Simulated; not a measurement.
# SrAu5, LDA: a self-consistent calculation at fixed positions

Program: an electronic-structure code (development build), plane waves with its own PAW datasets. The cell is a known structure type with other elements put in, at an estimated volume, with no exact symmetry. It was generated, and needn't be a real material.

## Input

Lengths are in Å, energies in eV and positions fractional. Keys for the starting density, mixing and convergence are left out.

```yaml
crystal:
  lattice:
    - [2.73186154, 4.89986194, -0.13568699]
    - [-2.91139302, 5.00351537, -0.16883816]
    - [0.02719486, -0.14422802, 4.57319388]
  atoms:
    - { symbol: Sr, position: [0.984086, 0.009767, 0.979508] }
    - { symbol: Au, position: [0.40169, 0.309757, 0.030435] }
    - { symbol: Au, position: [0.600176, 0.716274, 0.938933] }
    - { symbol: Au, position: [0.535038, 0.49981, 0.494408] }
    - { symbol: Au, position: [0.472626, 0.022797, 0.564658] }
    - { symbol: Au, position: [0.015201, 0.482515, 0.517548] }
kpoints:
  mp_grid: { grid: [4, 4, 4], shift: [0.5, 0.0, 0.0] }
magnetization:
  spin_polarized: false
scf:
  occupations: { method: fermi_dirac }
  lower_state_search: "off"
hamiltonian:
  pseudopotentials: { kind: paw }
  xc: lda
basis:
  ecutwfc: 420
```

## Result

- Free energy: -67769.8054 eV per cell, -11294.9676 eV per atom (its zero depends on the PAW datasets)
- Energy extrapolated to zero smearing: -67769.7745 eV per cell
- Valence electrons: 105
- k-points at the start of the run: 32
- Spin: not polarised

Electrons near each atom are the smooth valence density's integral over a sphere (radii in Å: Sr 1.40, Au 1.40). The spheres may overlap, only waves up to 11 Å⁻¹ are summed, and the values aren't ionic charges.

| Atom | Electrons |
|---|---|
| Sr 1 | 8.04 |
| Au 2 | 17.99 |
| Au 3 | 18.14 |
| Au 4 | 18.05 |
| Au 5 | 18.14 |
| Au 6 | 17.89 |

Long-wave Fourier components of the smooth valence density, as the integral over the cell of the density times exp(-iG·r), in electrons:

| h k l | d, Å | Re | Im |
|---|---|---|---|
| 0 1 0 | 4.976 | -17.9 | -3.72 |
| 1 1 0 | 4.942 | -19.2 | -2.93 |
| 1 0 0 | 4.825 | -33.5 | 0.10 |
| 0 0 1 | 4.566 | -8.56 | 10.8 |
| 1 1 -1 | 3.462 | 2.67 | 12.7 |
| 0 1 -1 | 3.434 | 18.3 | -1.99 |
| 1 0 -1 | 3.353 | -0.19 | 5.01 |
| 0 1 1 | 3.299 | 5.78 | 7.22 |
| 1 0 1 | 3.281 | -6.47 | -3.66 |
| 1 1 1 | 3.255 | 15.7 | -2.69 |
| 1 2 0 | 2.890 | 15.6 | 1.20 |
| 1 -1 0 | 2.820 | 11.0 | -1.59 |
| 2 1 0 | 2.801 | 11.7 | 6.63 |
| 1 2 -1 | 2.511 | 30.7 | -7.29 |

This state isn't known to be the ground state.
